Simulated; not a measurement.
# Lu2N6C3, r2SCAN: a self-consistent calculation at fixed positions

Program: an electronic-structure code (development build), plane waves with its own PAW datasets. The cell is a slab in vacuum. It was generated, and needn't be a real material.

## Input

Lengths are in Å, energies in eV and positions fractional. Keys for the starting density, mixing and convergence are left out.

```yaml
crystal:
  lattice:
    - [13.885371, 0.0, 0.0]
    - [1.056365, 6.054856, 0.0]
    - [0.0, 0.0, 18.84983694]
  atoms:
    - { symbol: Lu, position: [0.456, 0.588847, 0.52942258] }
    - { symbol: Lu, position: [0.871275, 0.688887, 0.45485969] }
    - { symbol: "N", position: [0.934836, 0.325408, 0.48003033] }
    - { symbol: "N", position: [0.134061, 0.927409, 0.48054934] }
    - { symbol: "N", position: [0.759054, 0.71145, 0.54906772] }
    - { symbol: "N", position: [0.04302, 0.626116, 0.45846661] }
    - { symbol: "N", position: [0.867581, 0.007641, 0.52682506] }
    - { symbol: "N", position: [0.244022, 0.228764, 0.46309412] }
    - { symbol: C, position: [0.314691, 0.3147, 0.45093228] }
    - { symbol: C, position: [0.900619, 0.170969, 0.50098481] }
    - { symbol: C, position: [0.087637, 0.780452, 0.47325771] }
kpoints:
  mp_grid: { grid: [2, 3, 1], shift: [0.0, 0.5, 0.0] }
magnetization:
  spin_polarized: false
scf:
  occupations: { method: fermi_dirac }
  lower_state_search: "off"
hamiltonian:
  pseudopotentials: { kind: paw }
  xc: r2scan
efield:
  axis: 3
  dipole_correction: true
  amplitude: 0.219
basis:
  ecutwfc: 500
```

## Result

- Free energy: -32535.8856 eV per cell, -2957.8078 eV per atom (its zero depends on the PAW datasets)
- Energy extrapolated to zero smearing: -32535.6907 eV per cell
- Valence electrons: 92
- k-points at the start of the run: 4
- Spin: not polarised

Electrons near each atom are the smooth valence density's integral over a sphere (radii in Å: Lu 1.40, N 1.02, C 1.06). The spheres may overlap, only waves up to 11 Å⁻¹ are summed, and the values aren't ionic charges.

| Atom | Electrons |
|---|---|
| Lu 1 | 22.37 |
| Lu 2 | 22.81 |
| N 3 | 5.30 |
| N 4 | 5.11 |
| N 5 | 4.23 |
| N 6 | 5.12 |
| N 7 | 5.12 |
| N 8 | 5.10 |
| C 9 | 4.30 |
| C 10 | 5.17 |
| C 11 | 5.23 |

Long-wave Fourier components of the smooth valence density, as its integral over the cell times exp(-iG·r), in electrons:

| h k l | d, Å | Re | Im |
|---|---|---|---|
| 0 0 1 | 18.850 | -88.6 | -5.47 |
| 1 0 0 | 13.679 | 15.0 | 7.91 |
| 1 0 1 | 11.071 | -13.9 | -17.7 |
| 1 0 -1 | 11.071 | -14.7 | 2.84 |
| 0 0 2 | 9.425 | 78.9 | 10.1 |
| 1 0 2 | 7.761 | 11.4 | 25.4 |
| 1 0 -2 | 7.761 | 13.3 | -13.3 |
| 2 0 0 | 6.839 | 15.0 | 38.1 |
| 2 0 1 | 6.429 | -12.3 | -34.3 |
| 2 0 -1 | 6.429 | -17.3 | -38.9 |
| 0 0 3 | 6.283 | -64.6 | -13.3 |
| 0 1 0 | 6.055 | -23.0 | 29.6 |
| 1 1 0 | 5.926 | -0.93 | 4.84 |
| 0 1 1 | 5.765 | 23.2 | -28.1 |

This state isn't known to be the ground state.
